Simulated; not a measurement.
# S4Pt2Rb4, PBE: a self-consistent calculation at fixed positions

Program: an electronic-structure code (development build), plane waves with its own PAW datasets. The cell is strained, with displaced atoms. It was generated, and needn't be a real material.

## Input

Lengths are in Å, energies in eV and positions fractional. Keys for the starting density, mixing and convergence are left out.

```yaml
crystal:
  lattice:
    - [-0.017882, 0.027252, 7.380498]
    - [4.992827, -3.692067, 1.819283]
    - [5.027824, 3.727153, -1.843527]
  atoms:
    - { symbol: S, position: [0.347826, 0.797023, 0.211372] }
    - { symbol: S, position: [0.854668, 0.791696, 0.209516] }
    - { symbol: S, position: [0.142632, 0.213993, 0.79364] }
    - { symbol: S, position: [0.643306, 0.2109, 0.80884] }
    - { symbol: Pt, position: [0.005395, 0.993793, 0.00342] }
    - { symbol: Pt, position: [0.501152, 0.998545, 0.000749] }
    - { symbol: Rb, position: [0.244963, 0.685455, 0.687519] }
    - { symbol: Rb, position: [0.750829, 0.677923, 0.6849] }
    - { symbol: Rb, position: [0.246515, 0.320267, 0.303338] }
    - { symbol: Rb, position: [0.75904, 0.313826, 0.309803] }
kpoints:
  mp_grid: { grid: [3, 3, 3], shift: [0.5, 0.5, 0.5] }
magnetization:
  spin_polarized: false
scf:
  occupations: { method: fermi_dirac }
  lower_state_search: "off"
hamiltonian:
  pseudopotentials: { kind: paw }
  xc: pbe
basis:
  ecutwfc: 420
```

## Result

- Free energy: -41732.7578 eV per cell, -4173.2758 eV per atom (its zero depends on the PAW datasets)
- Energy extrapolated to zero smearing: -41732.7569 eV per cell
- Valence electrons: 96
- k-points at the start of the run: 14
- Spin: not polarised

Electrons near each atom are the smooth valence density's integral over a sphere (radii in Å: S 1.32, Pt 1.40, Rb 1.40). The spheres may overlap, only waves up to 11 Å⁻¹ are summed, and the values aren't ionic charges.

| Atom | Electrons |
|---|---|
| S 1 | 5.42 |
| S 2 | 5.39 |
| S 3 | 5.37 |
| S 4 | 5.40 |
| Pt 5 | 17.08 |
| Pt 6 | 17.06 |
| Rb 7 | 7.47 |
| Rb 8 | 7.47 |
| Rb 9 | 7.47 |
| Rb 10 | 7.47 |

Long-wave Fourier components of the smooth valence density, as the integral over the cell of the density times exp(-iG·r), in electrons:

| h k l | d, Å | Re | Im |
|---|---|---|---|
| 1 0 0 | 6.630 | 1.03 | -0.57 |
| 0 0 1 | 5.990 | 26.6 | -0.86 |
| 0 1 0 | 5.950 | 24.8 | 0.59 |
| 1 0 -1 | 5.526 | -0.39 | 0.17 |
| 1 1 0 | 5.488 | -0.10 | -0.18 |
| 0 1 1 | 5.010 | 29.8 | -1.20 |
| 1 1 -1 | 4.100 | 0.14 | 0.75 |
| 1 -1 -1 | 4.000 | -0.64 | -0.81 |
| 1 1 1 | 3.995 | 0.04 | 0.42 |
| 1 0 1 | 3.821 | -0.48 | -0.81 |
| 1 -1 0 | 3.813 | -0.62 | -0.75 |
| 0 1 -1 | 3.716 | 34.1 | 0.38 |
| 2 0 -1 | 3.468 | 17.9 | -1.87 |
| 2 1 0 | 3.457 | 19.8 | -0.62 |

This state isn't known to be the ground state.
